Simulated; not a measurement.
# I2CH2, PBE: a self-consistent calculation at fixed positions

Program: an electronic-structure code (development build), plane waves with its own PAW datasets. The cell is strained, with displaced atoms. It was generated, and needn't be a real material.

## Input

Lengths are in Å, energies in eV and positions fractional. Keys for the starting density, mixing and convergence are left out.

```yaml
crystal:
  lattice:
    - [-3.631482, -0.054804, 2.523851]
    - [3.458158, 0.042896, 2.255923]
    - [-6.9e-05, 6.515332, 2.373571]
  atoms:
    - { symbol: I, position: [0.111703, 0.095172, 0.271759] }
    - { symbol: I, position: [0.372938, 0.383278, 0.73413] }
    - { symbol: C, position: [0.008473, 0.026051, 0.011779] }
    - { symbol: H, position: [0.758841, 0.946684, 0.027436] }
    - { symbol: H, position: [0.992982, 0.74405, 0.987038] }
kpoints:
  mp_grid: { grid: [5, 5, 3], shift: [0.0, 0.0, 0.0] }
magnetization:
  spin_polarized: false
scf:
  occupations: { method: fermi_dirac, width: 0.0808 }
  lower_state_search: "off"
hamiltonian:
  pseudopotentials: { kind: paw }
  xc: pbe
basis:
  ecutwfc: 420
```

## Result

- Free energy: -15307.2204 eV per cell, -3061.4441 eV per atom (its zero depends on the PAW datasets)
- Energy extrapolated to zero smearing: -15307.2204 eV per cell
- Valence electrons: 40
- k-points at the start of the run: 38
- Spin: not polarised

Electrons near each atom are the smooth valence density's integral over a sphere (radii in Å: I 1.40, C 1.06, H 0.66). The spheres may overlap, only waves up to 11 Å⁻¹ are summed, and the values aren't ionic charges.

| Atom | Electrons |
|---|---|
| I 1 | 15.24 |
| I 2 | 15.14 |
| C 3 | 4.33 |
| H 4 | 0.99 |
| H 5 | 0.77 |

Long-wave Fourier components of the smooth valence density, as its integral over the cell times exp(-iG·r), in electrons:

| h k l | d, Å | Re | Im |
|---|---|---|---|
| 0 0 1 | 6.519 | 1.73 | -0.26 |
| 1 0 0 | 3.930 | 4.46 | -16.0 |
| 1 0 1 | 3.888 | 4.19 | -15.2 |
| 0 1 1 | 3.683 | 4.13 | -16.4 |
| 0 1 0 | 3.659 | 4.34 | -13.9 |
| 1 -1 0 | 3.537 | 25.6 | -0.19 |
| 0 0 2 | 3.260 | -17.4 | 0.30 |
| 1 -1 -1 | 3.144 | 1.90 | 0.41 |
| 1 -1 1 | 3.074 | -1.25 | 0.11 |
| 1 0 -1 | 3.009 | 1.76 | 17.1 |
| 1 0 2 | 2.954 | 2.88 | 16.9 |
| 0 1 2 | 2.889 | 2.14 | 15.3 |
| 0 1 -1 | 2.855 | 1.34 | 17.2 |
| 1 -1 -2 | 2.430 | -14.5 | 0.20 |

This state isn't known to be the ground state.
